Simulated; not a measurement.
# Ni2O6Y2, PBE +U: a self-consistent calculation at fixed positions

Program: an electronic-structure code (development build), plane waves with its own PAW datasets. The cell is a known structure type with other elements put in, at an estimated volume. It was generated, and needn't be a real material.

## Input

Lengths are in Å, energies in eV and positions fractional. Keys for the starting density, mixing and convergence are left out.

```yaml
crystal:
  lattice:
    - [0.0, 3.80875422, 3.80875422]
    - [3.80875422, 0.0, 3.80875422]
    - [3.80875422, 3.80875422, 0.0]
  atoms:
    - { symbol: Ni, position: [0.0, 0.0, 0.0], spin: 3.0 }
    - { symbol: Ni, position: [0.5, 0.5, 0.5], spin: -3.0 }
    - { symbol: O, position: [0.75, 0.25, 0.25] }
    - { symbol: O, position: [0.25, 0.75, 0.75] }
    - { symbol: O, position: [0.25, 0.75, 0.25] }
    - { symbol: O, position: [0.75, 0.25, 0.75] }
    - { symbol: O, position: [0.25, 0.25, 0.75] }
    - { symbol: O, position: [0.75, 0.75, 0.25] }
    - { symbol: "Y", position: [0.25, 0.25, 0.25] }
    - { symbol: "Y", position: [0.75, 0.75, 0.75] }
kpoints:
  mp_grid: { grid: [4, 4, 4], shift: [0.0, 0.0, 0.0] }
magnetization:
  spin_polarized: true
scf:
  occupations: { method: fermi_dirac, width: 0.015 }
hamiltonian:
  pseudopotentials: { kind: paw }
  xc: pbe
  hubbard:
    projectors: all-electron-ortho-atomic
    sites: [{ species: Ni, l: d, u_eff: 5.4 }]
basis:
  ecutwfc: 420
```

## Result

- Free energy: -22781.8567 eV per cell, -2278.1857 eV per atom (its zero depends on the PAW datasets)
- Energy extrapolated to zero smearing: -22781.8542 eV per cell
- Valence electrons: 94
- k-points at the start of the run: 8
- Spin: collinear
- Total spin moment of the cell: about -2.0 μB

Electrons near each atom are the smooth valence density's integral over a sphere (radii in Å: Ni 1.38, O 0.95, Y 1.40). The spheres may overlap, only waves up to 11 Å⁻¹ are summed, and the values aren't ionic charges. The spin moments are the program's own, from other spheres that don't overlap.

| Atom | Electrons | Spin moment, μB |
|---|---|---|
| Ni 1 | 18.79 | -1.21 |
| Ni 2 | 18.79 | -1.21 |
| O 3 | 5.68 | 0.09 |
| O 4 | 5.68 | 0.09 |
| O 5 | 5.68 | 0.09 |
| O 6 | 5.68 | 0.09 |
| O 7 | 5.68 | 0.09 |
| O 8 | 5.68 | 0.09 |
| Y 9 | 8.60 | 0.00 |
| Y 10 | 8.60 | 0.00 |

Long-wave Fourier components of the smooth valence density, as the integral over the cell of the density times exp(-iG·r), in electrons:

| h k l | d, Å | Re | Im |
|---|---|---|---|
| 0 1 1 | 3.809 | 26.6 | 0.00 |
| 1 0 1 | 3.809 | 26.6 | 0.00 |
| 1 1 0 | 3.809 | 26.6 | 0.00 |
| 1 2 1 | 2.693 | 26.1 | 0.00 |
| 2 1 1 | 2.693 | 26.1 | 0.00 |
| 0 1 -1 | 2.693 | 26.1 | 0.00 |
| 1 0 -1 | 2.693 | 26.1 | 0.00 |
| 1 1 2 | 2.693 | 26.1 | 0.00 |
| 1 -1 0 | 2.693 | 26.1 | 0.00 |
| 0 0 2 | 2.199 | -4.78 | 0.00 |
| 0 2 0 | 2.199 | -4.78 | 0.00 |
| 2 0 0 | 2.199 | -4.78 | 0.00 |
| 2 2 2 | 2.199 | -4.78 | 0.00 |
| 0 2 2 | 1.904 | 41.8 | 0.00 |

This state isn't known to be the ground state.
